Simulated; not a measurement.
# MnKCs2F6, PBE +U: a self-consistent calculation at fixed positions

Program: an electronic-structure code (development build), plane waves with its own PAW datasets. The cell is strained, with displaced atoms. It was generated, and needn't be a real material.

## Input

Lengths are in Å, energies in eV and positions fractional. Keys for the starting density, mixing and convergence are left out.

```yaml
crystal:
  lattice:
    - [-0.022602, 4.519352, 4.565769]
    - [4.476596, -0.004876, 4.548043]
    - [4.531545, 4.556577, -0.059826]
  atoms:
    - { symbol: Mn, position: [0.054065, 0.959245, 0.016068] }
    - { symbol: K, position: [0.495348, 0.492395, 0.503238] }
    - { symbol: Cs, position: [0.256984, 0.261775, 0.239971] }
    - { symbol: Cs, position: [0.760606, 0.688641, 0.756874] }
    - { symbol: F, position: [0.211479, 0.182166, 0.813848] }
    - { symbol: F, position: [0.794863, 0.789983, 0.189491] }
    - { symbol: F, position: [0.748367, 0.195754, 0.210767] }
    - { symbol: F, position: [0.193442, 0.79975, 0.797604] }
    - { symbol: F, position: [0.210605, 0.832585, 0.180642] }
    - { symbol: F, position: [0.803179, 0.181702, 0.821856] }
kpoints:
  mp_grid: { grid: [4, 4, 4], shift: [0.5, 0.0, 0.5] }
magnetization:
  spin_polarized: true
scf:
  occupations: { method: fermi_dirac }
hamiltonian:
  pseudopotentials: { kind: paw }
  xc: pbe
  hubbard:
    projectors: all-electron-ortho-atomic
    sites: [{ species: Mn, l: d, u_eff: 3.96 }]
basis:
  ecutwfc: 420
```

## Result

- Free energy: -21632.6632 eV per cell, -2163.2663 eV per atom (its zero depends on the PAW datasets)
- Energy extrapolated to zero smearing: -21632.6632 eV per cell
- Valence electrons: 84
- k-points at the start of the run: 32
- Spin: collinear
- Total spin moment of the cell: about 4.0 μB

Electrons near each atom are the smooth valence density's integral over a sphere (radii in Å: Mn 1.40, K 1.40, Cs 1.40, F 0.96). The spheres may overlap, only waves up to 11 Å⁻¹ are summed, and the values aren't ionic charges. The spin moments are the program's own, from other spheres that don't overlap.

| Atom | Electrons | Spin moment, μB |
|---|---|---|
| Mn 1 | 17.65 | 2.63 |
| K 2 | 7.83 | 0.00 |
| Cs 3 | 6.70 | 0.00 |
| Cs 4 | 6.70 | 0.00 |
| F 5 | 6.79 | 0.05 |
| F 6 | 6.71 | 0.03 |
| F 7 | 6.71 | 0.04 |
| F 8 | 6.80 | 0.08 |
| F 9 | 7.10 | 0.07 |
| F 10 | 6.71 | -0.01 |

Eigenvalues of the Hubbard occupation matrices (spin up; spin down):

- Mn 1 3d: 0.33 0.99 0.99 0.99 1.00; 0.07 0.11 0.12 0.17 0.24

Long-wave Fourier components of the smooth valence density, as its integral over the cell times exp(-iG·r), in electrons:

| h k l | d, Å | Re | Im |
|---|---|---|---|
| 0 0 1 | 5.309 | 20.5 | -1.27 |
| 1 0 0 | 5.252 | 14.5 | -3.98 |
| 0 1 0 | 5.224 | 17.2 | 2.47 |
| 1 1 1 | 5.217 | 18.9 | -1.57 |
| 1 1 0 | 4.586 | 22.8 | -0.85 |
| 1 0 1 | 4.540 | 23.0 | -2.50 |
| 0 1 1 | 4.515 | 23.2 | 0.79 |
| 1 0 -1 | 3.245 | 14.6 | -5.16 |
| 0 1 -1 | 3.241 | 17.9 | 4.88 |
| 1 1 2 | 3.213 | 16.1 | -1.78 |
| 2 1 1 | 3.212 | 11.8 | 0.41 |
| 1 2 1 | 3.190 | 14.9 | -1.58 |
| 1 -1 0 | 3.190 | 13.6 | -10.3 |
| 1 1 -1 | 2.781 | 2.23 | -1.37 |

This state isn't known to be the ground state.
